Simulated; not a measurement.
# RhLu, PBE: a self-consistent calculation at fixed positions

Program: an electronic-structure code (development build), plane waves with its own PAW datasets. The cell is a known structure type with other elements put in, then strained and with its atoms displaced. It was generated, and needn't be a real material.

## Input

Lengths are in Å, energies in eV and positions fractional. Keys for the starting density, mixing and convergence are left out.

```yaml
crystal:
  lattice:
    - [3.42192, 0.001279, 0.016839]
    - [0.001279, 3.449222, 0.007136]
    - [0.016839, 0.007136, 3.459336]
  atoms:
    - { symbol: Rh, position: [0.526218, 0.539235, 0.469433] }
    - { symbol: Lu, position: [0.02199, 0.004521, 0.001027] }
kpoints:
  mp_grid: { grid: [5, 5, 5], shift: [0.5, 0.0, 0.0] }
magnetization:
  spin_polarized: false
scf:
  occupations: { method: fermi_dirac }
  lower_state_search: "off"
hamiltonian:
  pseudopotentials: { kind: paw }
  xc: pbe
basis:
  ecutwfc: 420
```

## Result

- Free energy: -21137.1118 eV per cell, -10568.5559 eV per atom (its zero depends on the PAW datasets)
- Energy extrapolated to zero smearing: -21137.0974 eV per cell
- Valence electrons: 42
- k-points at the start of the run: 63
- Spin: not polarised

Electrons near each atom are the smooth valence density's integral over a sphere (radii in Å: Rh 1.40, Lu 1.40). The spheres may overlap, only waves up to 11 Å⁻¹ are summed, and the values aren't ionic charges.

| Atom | Electrons |
|---|---|
| Rh 1 | 16.17 |
| Lu 2 | 22.93 |

Long-wave Fourier components of the smooth valence density, as the integral over the cell of the density times exp(-iG·r), in electrons:

| h k l | d, Å | Re | Im |
|---|---|---|---|
| 0 0 1 | 3.459 | 6.79 | -2.42 |
| 0 1 0 | 3.449 | 6.92 | 2.41 |
| 1 0 0 | 3.422 | 6.53 | -0.59 |
| 0 1 1 | 2.447 | 23.7 | -1.00 |
| 1 0 1 | 2.445 | 23.5 | -1.91 |
| 0 1 -1 | 2.438 | 22.8 | -4.03 |
| 1 1 0 | 2.430 | 22.6 | -5.94 |
| 1 -1 0 | 2.428 | 23.4 | -0.92 |
| 1 0 -1 | 2.421 | 22.8 | -4.97 |
| 1 1 1 | 1.998 | 5.94 | -0.73 |
| 1 -1 1 | 1.991 | 6.12 | -3.22 |
| 1 -1 -1 | 1.984 | 5.92 | -0.57 |
| 1 1 -1 | 1.979 | 6.93 | 1.69 |
| 0 0 2 | 1.730 | 15.4 | 1.81 |

This state isn't known to be the ground state.
